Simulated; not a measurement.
# Au8In4Te2, r2SCAN: a self-consistent calculation at fixed positions

Program: an electronic-structure code (development build), plane waves with its own PAW datasets. The cell is a known structure type with other elements put in, at an estimated volume. It was generated, and needn't be a real material.

## Input

Lengths are in Å, energies in eV and positions fractional. Keys for the starting density, mixing and convergence are left out.

```yaml
crystal:
  lattice:
    - [-4.331687, 4.331687, 4.182208]
    - [4.331687, -4.331687, 4.182208]
    - [4.331687, 4.331687, -4.182208]
  atoms:
    - { symbol: Au, position: [0.98457, 0.48457, 0.79966] }
    - { symbol: Au, position: [0.48457, 0.68491, 0.5] }
    - { symbol: Au, position: [0.68491, 0.18491, 0.20034] }
    - { symbol: Au, position: [0.18491, 0.98457, 0.5] }
    - { symbol: Au, position: [0.51543, 0.31509, 0.5] }
    - { symbol: Au, position: [0.01543, 0.51543, 0.20034] }
    - { symbol: Au, position: [0.81509, 0.01543, 0.5] }
    - { symbol: Au, position: [0.31509, 0.81509, 0.79966] }
    - { symbol: In, position: [0.6466, 0.1466, 0.7932] }
    - { symbol: In, position: [0.1466, 0.3534, 0.5] }
    - { symbol: In, position: [0.3534, 0.8534, 0.2068] }
    - { symbol: In, position: [0.8534, 0.6466, 0.5] }
    - { symbol: Te, position: [0.25, 0.25, 0.0] }
    - { symbol: Te, position: [0.75, 0.75, 0.0] }
kpoints:
  mp_grid: { grid: [3, 3, 3], shift: [0.5, 0.5, 0.5] }
magnetization:
  spin_polarized: false
scf:
  occupations: { method: fermi_dirac }
  lower_state_search: "off"
hamiltonian:
  pseudopotentials: { kind: paw }
  xc: r2scan
basis:
  ecutwfc: 500
```

## Result

- Free energy: -141745.9337 eV per cell, -10124.7096 eV per atom (its zero depends on the PAW datasets)
- Energy extrapolated to zero smearing: -141745.8470 eV per cell
- Valence electrons: 236
- k-points at the start of the run: 6
- Spin: not polarised

Electrons near each atom are the smooth valence density's integral over a sphere (radii in Å: Au 1.40, In 1.40, Te 1.40). The spheres may overlap, only waves up to 11 Å⁻¹ are summed, and the values aren't ionic charges.

| Atom | Electrons |
|---|---|
| Au 1 | 17.88 |
| Au 2 | 17.88 |
| Au 3 | 17.88 |
| Au 4 | 17.88 |
| Au 5 | 17.88 |
| Au 6 | 17.88 |
| Au 7 | 17.88 |
| Au 8 | 17.88 |
| In 9 | 11.44 |
| In 10 | 11.44 |
| In 11 | 11.44 |
| In 12 | 11.44 |
| Te 13 | 13.90 |
| Te 14 | 13.90 |

Long-wave Fourier components of the smooth valence density, as its integral over the cell times exp(-iG·r), in electrons:

| h k l | d, Å | Re | Im |
|---|---|---|---|
| 0 0 1 | 6.126 | -35.0 | 0.00 |
| 1 -1 0 | 6.126 | -35.0 | 0.00 |
| 1 -1 1 | 4.332 | -22.7 | 0.00 |
| 1 -1 -1 | 4.332 | -22.7 | 0.00 |
| 1 1 -1 | 4.182 | -42.3 | 0.00 |
| 0 1 1 | 3.516 | -15.3 | 0.00 |
| 0 1 -2 | 3.516 | 15.3 | 0.00 |
| 1 0 1 | 3.516 | 15.3 | 0.00 |
| 1 0 -2 | 3.516 | -15.3 | 0.00 |
| 1 -2 0 | 3.516 | 15.3 | 0.00 |
| 1 -2 1 | 3.516 | -15.3 | 0.00 |
| 2 -1 0 | 3.516 | -15.3 | 0.00 |
| 2 -1 -1 | 3.516 | 15.3 | 0.00 |
| 0 2 -1 | 3.454 | -15.5 | 0.00 |

This state isn't known to be the ground state.
